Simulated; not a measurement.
# O2, PBE: a self-consistent calculation at fixed positions

Program: an electronic-structure code (development build), plane waves with its own PAW datasets. The system is an isolated atom, molecule or cluster in a periodic box.

## Input

Lengths are in Å, energies in eV and positions fractional. Keys for the starting density, mixing and convergence are left out.

```yaml
crystal:
  lattice:
    - [7.48929, 0.0, 0.0]
    - [0.0, 6.558503, 0.0]
    - [0.0, 0.0, 7.328604]
  atoms:
    - { symbol: O, position: [0.714544, 0.926927, 0.28813] }
    - { symbol: O, position: [0.856923, 0.806481, 0.232333] }
kpoints:
  mp_grid: { grid: [1, 1, 1], shift: [0.0, 0.0, 0.0] }
magnetization:
  spin_polarized: false
scf:
  occupations: { method: fermi_dirac }
  lower_state_search: "off"
hamiltonian:
  pseudopotentials: { kind: paw }
  xc: pbe
basis:
  ecutwfc: 420
```

## Result

- Free energy: -1128.3910 eV per cell, -564.1955 eV per atom (its zero depends on the PAW datasets)
- Energy extrapolated to zero smearing: -1128.2524 eV per cell
- Valence electrons: 12
- k-points at the start of the run: 1
- Spin: not polarised

Electrons near each atom are the smooth valence density's integral over a sphere (radii in Å: O 0.95). The spheres may overlap, only waves up to 11 Å⁻¹ are summed, and the values aren't ionic charges.

| Atom | Electrons |
|---|---|
| O 1 | 5.43 |
| O 2 | 5.43 |

Long-wave Fourier components of the smooth valence density, as its integral over the cell times exp(-iG·r), in electrons:

| h k l | d, Å | Re | Im |
|---|---|---|---|
| 1 0 0 | 7.489 | 2.26 | 9.91 |
| 0 0 1 | 7.329 | -0.71 | -11.1 |
| 0 1 0 | 6.559 | 6.89 | 7.64 |
| 1 0 1 | 5.238 | 9.77 | -2.90 |
| 1 0 -1 | 5.238 | -8.49 | 1.37 |
| 1 1 0 | 4.934 | -5.98 | 8.51 |
| 1 -1 0 | 4.934 | 6.17 | 3.44 |
| 0 1 1 | 4.887 | 6.18 | -6.33 |
| 0 1 -1 | 4.887 | -7.99 | 6.31 |
| 1 1 1 | 4.093 | 8.32 | 5.09 |
| 1 1 -1 | 4.093 | -7.42 | -5.96 |
| 1 -1 1 | 4.093 | 3.36 | -7.05 |
| 1 -1 -1 | 4.093 | -2.85 | 4.42 |
| 2 0 0 | 3.745 | -5.32 | 2.56 |

This state isn't known to be the ground state.
